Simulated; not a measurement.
# Bi6S6O3, a composed functional: a self-consistent calculation at fixed positions

Program: an electronic-structure code (development build), plane waves with its own PAW datasets. The cell is a crystal's, with a point defect. It was generated, and needn't be a real material.

## Input

Lengths are in Å, energies in eV and positions fractional. Keys for the starting density, mixing and convergence are left out.

```yaml
crystal:
  lattice:
    - [-0.020102, 3.976166, -0.007418]
    - [4.018486, -0.020102, -0.006456]
    - [2.032786, 2.016632, -20.476636]
  atoms:
    - { symbol: Bi, position: [0.021154, 0.014452, 0.899602] }
    - { symbol: Bi, position: [0.906646, 0.912776, 0.109151] }
    - { symbol: Bi, position: [0.226305, 0.176949, 0.592699] }
    - { symbol: Bi, position: [0.791162, 0.78257, 0.416963] }
    - { symbol: Bi, position: [0.466437, 0.387415, 0.225569] }
    - { symbol: Bi, position: [0.624447, 0.642723, 0.778809] }
    - { symbol: S, position: [0.149113, 0.12287, 0.712208] }
    - { symbol: S, position: [0.902272, 0.855074, 0.281854] }
    - { symbol: S, position: [0.309274, 0.280627, 0.420981] }
    - { symbol: S, position: [0.690899, 0.691039, 0.572461] }
    - { symbol: S, position: [0.535255, 0.503844, 0.046004] }
    - { symbol: S, position: [0.556962, 0.494866, 0.952604] }
    - { symbol: O, position: [0.551273, 0.03995, 0.832099] }
    - { symbol: O, position: [0.028671, 0.635725, 0.834766] }
    - { symbol: O, position: [0.413394, 0.893965, 0.177356] }
kpoints:
  mp_grid: { grid: [5, 5, 1], shift: [0.0, 0.0, 0.0] }
magnetization:
  spin_polarized: false
scf:
  occupations: { method: fermi_dirac, width: 0.0216 }
  lower_state_search: "off"
hamiltonian:
  pseudopotentials: { kind: paw }
  xc: { exchange: slater, correlation: lda }
basis:
  ecutwfc: 420
```

## Result

- Free energy: -79397.4931 eV per cell, -5293.1662 eV per atom (its zero depends on the PAW datasets)
- Energy extrapolated to zero smearing: -79397.4904 eV per cell
- Valence electrons: 144
- k-points at the start of the run: 13
- Spin: not polarised

Electrons near each atom are the smooth valence density's integral over a sphere (radii in Å: Bi 1.40, S 1.32, O 0.95). The spheres may overlap, only waves up to 11 Å⁻¹ are summed, and the values aren't ionic charges.

| Atom | Electrons |
|---|---|
| Bi 1 | 12.70 |
| Bi 2 | 12.68 |
| Bi 3 | 12.75 |
| Bi 4 | 12.64 |
| Bi 5 | 12.69 |
| Bi 6 | 12.87 |
| S 7 | 5.28 |
| S 8 | 5.15 |
| S 9 | 5.21 |
| S 10 | 5.22 |
| S 11 | 5.57 |
| S 12 | 5.59 |
| O 13 | 5.65 |
| O 14 | 5.69 |
| O 15 | 5.61 |

Long-wave Fourier components of the smooth valence density, as its integral over the cell times exp(-iG·r), in electrons:

| h k l | d, Å | Re | Im |
|---|---|---|---|
| 0 0 1 | 20.470 | 9.97 | 4.80 |
| 0 0 2 | 10.235 | -10.7 | 5.03 |
| 0 0 3 | 6.823 | -25.9 | 2.63 |
| 0 0 4 | 5.117 | -16.1 | -1.03 |
| 0 0 5 | 4.094 | 21.9 | -6.66 |
| 0 1 1 | 4.000 | 5.41 | 6.69 |
| 0 1 0 | 3.998 | 12.1 | 12.2 |
| 1 0 1 | 3.959 | 5.28 | 11.5 |
| 1 0 0 | 3.956 | -3.28 | 8.17 |
| 0 1 2 | 3.858 | -6.17 | -5.22 |
| 0 1 -1 | 3.851 | 0.69 | 4.32 |
| 1 0 2 | 3.821 | -0.30 | 7.13 |
| 1 0 -1 | 3.813 | -3.11 | -0.57 |
| 0 1 3 | 3.612 | 16.6 | -8.00 |

This state isn't known to be the ground state.
